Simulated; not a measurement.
# C3POH5, a composed functional: a self-consistent calculation at fixed positions

Program: an electronic-structure code (development build), plane waves with its own PAW datasets. The system is an isolated atom, molecule or cluster in a periodic box.

## Input

Lengths are in Å, energies in eV and positions fractional. Keys for the starting density, mixing and convergence are left out.

```yaml
crystal:
  lattice:
    - [10.731719, 0.0, 0.0]
    - [0.0, 10.741189, 0.0]
    - [0.0, 0.0, 10.193095]
  atoms:
    - { symbol: C, position: [0.408575863, 0.541092905, 0.478740199] }
    - { symbol: C, position: [0.476368922, 0.429927341, 0.423421168] }
    - { symbol: P, position: [0.539745604, 0.654625698, 0.507244356] }
    - { symbol: O, position: [0.654320934, 0.557982405, 0.442134592] }
    - { symbol: C, position: [0.599983437, 0.444171765, 0.406787316] }
    - { symbol: H, position: [0.369482133, 0.517675016, 0.569529197] }
    - { symbol: H, position: [0.345679066, 0.577856251, 0.40857039] }
    - { symbol: H, position: [0.423445071, 0.345374302, 0.385686674] }
    - { symbol: H, position: [0.558825251, 0.623412223, 0.636054546] }
    - { symbol: H, position: [0.652838821, 0.375566343, 0.363945454] }
kpoints:
  mp_grid: { grid: [1, 1, 1], shift: [0, 0, 0] }
magnetization:
  spin_polarized: true
scf:
  occupations: { method: fermi_dirac, width: 0.0195 }
hamiltonian:
  pseudopotentials: { kind: paw }
  xc:
    exchange: pbe
    correlation: pbe
    exx: { coeff: 0.303, omega: 0.217 }
total_charge: 1
basis:
  ecutwfc: 420
```

## Result

- Free energy: -2148.3066 eV per cell, -214.8307 eV per atom (its zero depends on the PAW datasets)
- Valence electrons: 27
- k-points at the start of the run: 1
- Spin: collinear
- Total spin moment of the cell: about -1.0 μB

Electrons near each atom are the smooth valence density's integral over a sphere (radii in Å: C 1.06, P 1.39, O 0.95, H 0.66). The spheres may overlap, only waves up to 11 Å⁻¹ are summed, and the values aren't ionic charges. The spin moments are the program's own, from other spheres that don't overlap.

| Atom | Electrons | Spin moment, μB |
|---|---|---|
| C 1 | 4.63 | 0.00 |
| C 2 | 4.51 | -0.08 |
| P 3 | 5.30 | -0.02 |
| O 4 | 5.81 | -0.22 |
| C 5 | 4.78 | -0.01 |
| H 6 | 0.90 | -0.02 |
| H 7 | 0.89 | -0.02 |
| H 8 | 0.79 | 0.01 |
| H 9 | 0.77 | -0.04 |
| H 10 | 0.94 | 0.00 |

Long-wave Fourier components of the smooth valence density, as its integral over the cell times exp(-iG·r), in electrons:

| h k l | d, Å | Re | Im |
|---|---|---|---|
| 0 1 0 | 10.741 | -21.9 | 3.64 |
| 1 0 0 | 10.732 | -20.7 | 4.74 |
| 0 0 1 | 10.193 | -23.3 | -6.81 |
| 1 1 0 | 7.592 | 15.3 | -6.34 |
| 1 -1 0 | 7.592 | 17.6 | -1.19 |
| 0 1 1 | 7.394 | 17.1 | 2.24 |
| 0 1 -1 | 7.394 | 20.7 | -9.63 |
| 1 0 1 | 7.391 | 20.0 | 0.98 |
| 1 0 -1 | 7.391 | 15.6 | -8.75 |
| 1 1 1 | 6.089 | -13.3 | 1.22 |
| 1 1 -1 | 6.089 | -12.7 | 10.2 |
| 1 -1 1 | 6.089 | -19.1 | -3.60 |
| 1 -1 -1 | 6.089 | -11.6 | 4.46 |
| 0 2 0 | 5.371 | 11.4 | -3.95 |

This state isn't known to be the ground state.
